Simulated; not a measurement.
# Fe4Cr4P4, PBE: a self-consistent calculation at fixed positions

Program: an electronic-structure code (development build), plane waves with its own PAW datasets. The cell is strained, with displaced atoms. It was generated, and needn't be a real material.

## Input

Lengths are in Å, energies in eV and positions fractional. Keys for the starting density, mixing and convergence are left out.

```yaml
crystal:
  lattice:
    - [6.113345, 0.111767, -0.117747]
    - [0.068386, 3.680063, -0.001273]
    - [-0.134401, -0.002376, 6.832617]
  atoms:
    - { symbol: Fe, position: [0.173989, 0.251302, 0.539898] }
    - { symbol: Fe, position: [0.335424, 0.757482, 0.021662] }
    - { symbol: Fe, position: [0.666956, 0.225328, 0.920442] }
    - { symbol: Fe, position: [0.892099, 0.736719, 0.414528] }
    - { symbol: Cr, position: [0.009324, 0.187812, 0.194826] }
    - { symbol: Cr, position: [0.444283, 0.794082, 0.667373] }
    - { symbol: Cr, position: [0.55673, 0.224004, 0.362258] }
    - { symbol: Cr, position: [0.040486, 0.872538, 0.819849] }
    - { symbol: P, position: [0.721619, 0.293371, 0.636293] }
    - { symbol: P, position: [0.730778, 0.723679, 0.138466] }
    - { symbol: P, position: [0.279702, 0.244651, 0.881124] }
    - { symbol: P, position: [0.235948, 0.775108, 0.380785] }
kpoints:
  mp_grid: { grid: [3, 5, 3], shift: [0.0, 0.0, 0.0] }
magnetization:
  spin_polarized: false
scf:
  occupations: { method: fermi_dirac }
  lower_state_search: "off"
hamiltonian:
  pseudopotentials: { kind: paw }
  xc: pbe
basis:
  ecutwfc: 420
```

## Result

- Free energy: -34456.3804 eV per cell, -2871.3650 eV per atom (its zero depends on the PAW datasets)
- Energy extrapolated to zero smearing: -34456.0955 eV per cell
- Valence electrons: 140
- k-points at the start of the run: 23
- Spin: not polarised

Electrons near each atom are the smooth valence density's integral over a sphere (radii in Å: Fe 1.40, Cr 1.40, P 1.39). The spheres may overlap, only waves up to 11 Å⁻¹ are summed, and the values aren't ionic charges.

| Atom | Electrons |
|---|---|
| Fe 1 | 16.43 |
| Fe 2 | 16.49 |
| Fe 3 | 16.30 |
| Fe 4 | 16.42 |
| Cr 5 | 13.54 |
| Cr 6 | 13.72 |
| Cr 7 | 13.56 |
| Cr 8 | 13.72 |
| P 9 | 5.33 |
| P 10 | 5.05 |
| P 11 | 5.73 |
| P 12 | 5.48 |

Long-wave Fourier components of the smooth valence density, as its integral over the cell times exp(-iG·r), in electrons:

| h k l | d, Å | Re | Im |
|---|---|---|---|
| 0 0 1 | 6.829 | -4.33 | 2.09 |
| 1 0 0 | 6.107 | 2.93 | -7.54 |
| 1 0 -1 | 4.643 | -16.3 | 10.0 |
| 1 0 1 | 4.466 | 1.09 | -7.84 |
| 0 1 0 | 3.678 | 16.9 | -2.37 |
| 0 0 2 | 3.414 | 13.8 | 14.8 |
| 0 1 1 | 3.239 | -3.37 | 8.77 |
| 0 1 -1 | 3.238 | 13.2 | -0.84 |
| 1 1 0 | 3.203 | 14.8 | -0.89 |
| 1 -1 0 | 3.101 | -5.69 | -5.10 |
| 2 0 0 | 3.053 | 9.40 | -4.64 |
| 1 0 -2 | 3.031 | 12.8 | -9.98 |
| 1 0 2 | 2.932 | -26.8 | -5.01 |
| 1 1 -1 | 2.923 | 28.7 | -12.5 |

This state isn't known to be the ground state.
